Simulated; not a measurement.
# Ti2Cl2B2, PBE: a self-consistent calculation at fixed positions

Program: an electronic-structure code (development build), plane waves with its own PAW datasets. The cell is a known structure type with other elements put in, at an estimated volume. It was generated, and needn't be a real material.

## Input

Lengths are in Å, energies in eV and positions fractional. Keys for the starting density, mixing and convergence are left out.

```yaml
crystal:
  lattice:
    - [3.77564185, 0.0, 0.0]
    - [0.0, 3.36719467, 0.0]
    - [0.0, 0.0, 7.99957837]
  atoms:
    - { symbol: Ti, position: [0.0, 0.5, 0.122], spin: 1, spin_axis: [-0.07673, -0.97928, -0.18741] }
    - { symbol: Ti, position: [0.5, 0.0, 0.878], spin: 1, spin_axis: [0.14965, 0.97156, 0.1835] }
    - { symbol: Cl, position: [0.0, 0.0, 0.32] }
    - { symbol: Cl, position: [0.5, 0.5, 0.68] }
    - { symbol: B, position: [0.0, 0.0, 0.935] }
    - { symbol: B, position: [0.5, 0.5, 0.065] }
kpoints:
  mp_grid: { grid: [5, 5, 3], shift: [0.5, 0.5, 0.0] }
magnetization:
  noncollinear: true
  spin_orbit: false
scf:
  occupations: { method: fermi_dirac }
hamiltonian:
  pseudopotentials: { kind: paw }
  xc: pbe
basis:
  ecutwfc: 420
```

## Result

- Free energy: -7471.1566 eV per cell, -1245.1928 eV per atom (its zero depends on the PAW datasets)
- Energy extrapolated to zero smearing: -7471.1223 eV per cell
- Valence electrons: 44
- k-points at the start of the run: 18
- Spin: spinor wavefunctions, with every site's spin moment under 0.01 μB

Electrons near each atom are the smooth valence density's integral over a sphere (radii in Å: Ti 1.40, Cl 1.28, B 1.15). The spheres may overlap, only waves up to 11 Å⁻¹ are summed, and the values aren't ionic charges.

| Atom | Electrons |
|---|---|
| Ti 1 | 11.70 |
| Ti 2 | 11.70 |
| Cl 3 | 6.30 |
| Cl 4 | 6.30 |
| B 5 | 3.03 |
| B 6 | 3.03 |

Long-wave Fourier components of the smooth valence density, as its integral over the cell times exp(-iG·r), in electrons:

| h k l | d, Å | Re | Im |
|---|---|---|---|
| 0 0 1 | 8.000 | 15.4 | 0.00 |
| 0 0 2 | 4.000 | -2.51 | 0.00 |
| 1 0 1 | 3.414 | 0.00 | -17.0 |
| 1 0 -1 | 3.414 | 0.00 | 17.0 |
| 0 1 1 | 3.103 | 0.00 | 4.88 |
| 0 1 -1 | 3.103 | 0.00 | -4.88 |
| 1 0 2 | 2.746 | 0.00 | -7.12 |
| 1 0 -2 | 2.746 | 0.00 | 7.12 |
| 0 0 3 | 2.667 | -2.35 | 0.00 |
| 0 1 2 | 2.576 | 0.00 | 18.6 |
| 0 1 -2 | 2.576 | 0.00 | -18.6 |
| 1 1 0 | 2.513 | -5.34 | 0.00 |
| 1 -1 0 | 2.513 | -5.34 | 0.00 |
| 1 1 1 | 2.397 | -8.93 | 0.00 |

This state isn't known to be the ground state.
